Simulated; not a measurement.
# MgN2Be2, r2SCAN: a self-consistent calculation at fixed positions

Program: an electronic-structure code (development build), plane waves with its own PAW datasets. The cell matches entry 1535035 of the Crystallography Open Database, at 1.016 times its volume per atom.

## Input

Lengths are in Å, energies in eV and positions fractional. Keys for the starting density, mixing and convergence are left out.

```yaml
crystal:
  lattice:
    - [2.97091053, 0.0, 0.0]
    - [-1.48545527, 2.57287909, 0.0]
    - [0.0, 0.0, 5.11487592]
  atoms:
    - { symbol: Mg, position: [0.0, 0.0, 0.0] }
    - { symbol: "N", position: [0.33333, 0.66667, 0.2759] }
    - { symbol: "N", position: [0.66667, 0.33333, 0.7241] }
    - { symbol: Be, position: [0.33333, 0.66667, 0.622] }
    - { symbol: Be, position: [0.66667, 0.33333, 0.378] }
kpoints:
  mp_grid: { grid: [7, 7, 4], shift: [0.0, 0.0, 0.0] }
magnetization:
  spin_polarized: false
scf:
  occupations: { method: fermi_dirac }
  lower_state_search: "off"
hamiltonian:
  pseudopotentials: { kind: paw }
  xc: r2scan
basis:
  ecutwfc: 500
```

## Result

- Free energy: -2888.7264 eV per cell, -577.7453 eV per atom (its zero depends on the PAW datasets)
- Energy extrapolated to zero smearing: -2888.7264 eV per cell
- Valence electrons: 24
- k-points at the start of the run: 28
- Spin: not polarised

Electrons near each atom are the smooth valence density's integral over a sphere (radii in Å: Mg 1.40, N 1.02, Be 1.31). The spheres may overlap, only waves up to 11 Å⁻¹ are summed, and the values aren't ionic charges.

| Atom | Electrons |
|---|---|
| Mg 1 | 9.57 |
| N 2 | 5.15 |
| N 3 | 5.15 |
| Be 4 | 3.50 |
| Be 5 | 3.50 |

Long-wave Fourier components of the smooth valence density, as the integral over the cell of the density times exp(-iG·r), in electrons:

| h k l | d, Å | Re | Im |
|---|---|---|---|
| 0 0 1 | 5.115 | 5.27 | 0.00 |
| 1 0 0 | 2.573 | 3.17 | 0.00 |
| 0 1 0 | 2.573 | 3.17 | 0.00 |
| 1 -1 0 | 2.573 | 3.17 | 0.00 |
| 0 0 2 | 2.557 | 0.79 | 0.00 |
| 1 0 1 | 2.299 | 2.57 | 0.00 |
| 1 0 -1 | 2.299 | 11.2 | 0.00 |
| 0 1 1 | 2.299 | 11.2 | 0.00 |
| 0 1 -1 | 2.299 | 2.57 | 0.00 |
| 1 -1 1 | 2.299 | 11.2 | 0.00 |
| 1 -1 -1 | 2.299 | 2.57 | 0.00 |
| 1 0 2 | 1.814 | 7.91 | 0.00 |
| 1 0 -2 | 1.814 | 6.11 | 0.00 |
| 0 1 2 | 1.814 | 6.11 | 0.00 |

This state isn't known to be the ground state.
